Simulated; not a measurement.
# Rb2Au2O4, PBE: a self-consistent calculation at fixed positions

Program: an electronic-structure code (development build), plane waves with its own PAW datasets. The cell is disordered. It was generated, and needn't be a real material.

## Input

Lengths are in Å, energies in eV and positions fractional. Keys for the starting density, mixing and convergence are left out.

```yaml
crystal:
  lattice:
    - [5.560976, -0.710463, -0.723315]
    - [1.234975, 5.962009, -0.059871]
    - [-1.410952, -0.052379, 5.666591]
  atoms:
    - { symbol: Rb, position: [0.335559, 0.078261, 0.095694] }
    - { symbol: Rb, position: [0.269298, 0.670318, 0.540127] }
    - { symbol: Au, position: [0.819606, 0.7878, 0.996855] }
    - { symbol: Au, position: [0.637866, 0.202441, 0.699057] }
    - { symbol: O, position: [0.673734, 0.49292, 0.353299] }
    - { symbol: O, position: [0.162251, 0.533439, 0.032393] }
    - { symbol: O, position: [0.836197, 0.386449, 0.093522] }
    - { symbol: O, position: [0.492117, 0.493706, 0.011115] }
kpoints:
  mp_grid: { grid: [4, 3, 4], shift: [0.0, 0.5, 0.5] }
magnetization:
  spin_polarized: false
scf:
  occupations: { method: fermi_dirac }
  lower_state_search: "off"
hamiltonian:
  pseudopotentials: { kind: paw }
  xc: pbe
basis:
  ecutwfc: 420
```

## Result

- Free energy: -35089.8317 eV per cell, -4386.2290 eV per atom (its zero depends on the PAW datasets)
- Energy extrapolated to zero smearing: -35089.7323 eV per cell
- Valence electrons: 80
- k-points at the start of the run: 24
- Spin: not polarised

Electrons near each atom are the smooth valence density's integral over a sphere (radii in Å: Rb 1.40, Au 1.40, O 0.95). The spheres may overlap, only waves up to 11 Å⁻¹ are summed, and the values aren't ionic charges.

| Atom | Electrons |
|---|---|
| Rb 1 | 7.47 |
| Rb 2 | 7.47 |
| Au 3 | 17.62 |
| Au 4 | 17.60 |
| O 5 | 5.24 |
| O 6 | 5.32 |
| O 7 | 5.25 |
| O 8 | 5.26 |

Long-wave Fourier components of the smooth valence density, as the integral over the cell of the density times exp(-iG·r), in electrons:

| h k l | d, Å | Re | Im |
|---|---|---|---|
| 0 1 0 | 6.065 | -9.18 | 0.19 |
| 0 0 1 | 5.442 | 22.3 | 4.67 |
| 1 0 0 | 5.263 | -10.0 | 19.1 |
| 1 0 -1 | 4.719 | 16.7 | 15.5 |
| 0 1 -1 | 4.138 | -9.31 | 1.44 |
| 1 1 0 | 4.093 | 3.50 | 16.5 |
| 0 1 1 | 3.968 | 6.96 | 17.6 |
| 1 1 -1 | 3.894 | -0.92 | -3.86 |
| 1 -1 0 | 3.867 | -5.03 | -12.7 |
| 1 -1 -1 | 3.575 | 19.4 | 8.00 |
| 1 0 1 | 3.248 | 1.75 | -0.21 |
| 0 2 0 | 3.033 | -7.16 | -5.12 |
| 1 1 1 | 2.875 | -30.0 | 10.3 |
| 1 0 -2 | 2.872 | 10.9 | -6.87 |

This state isn't known to be the ground state.
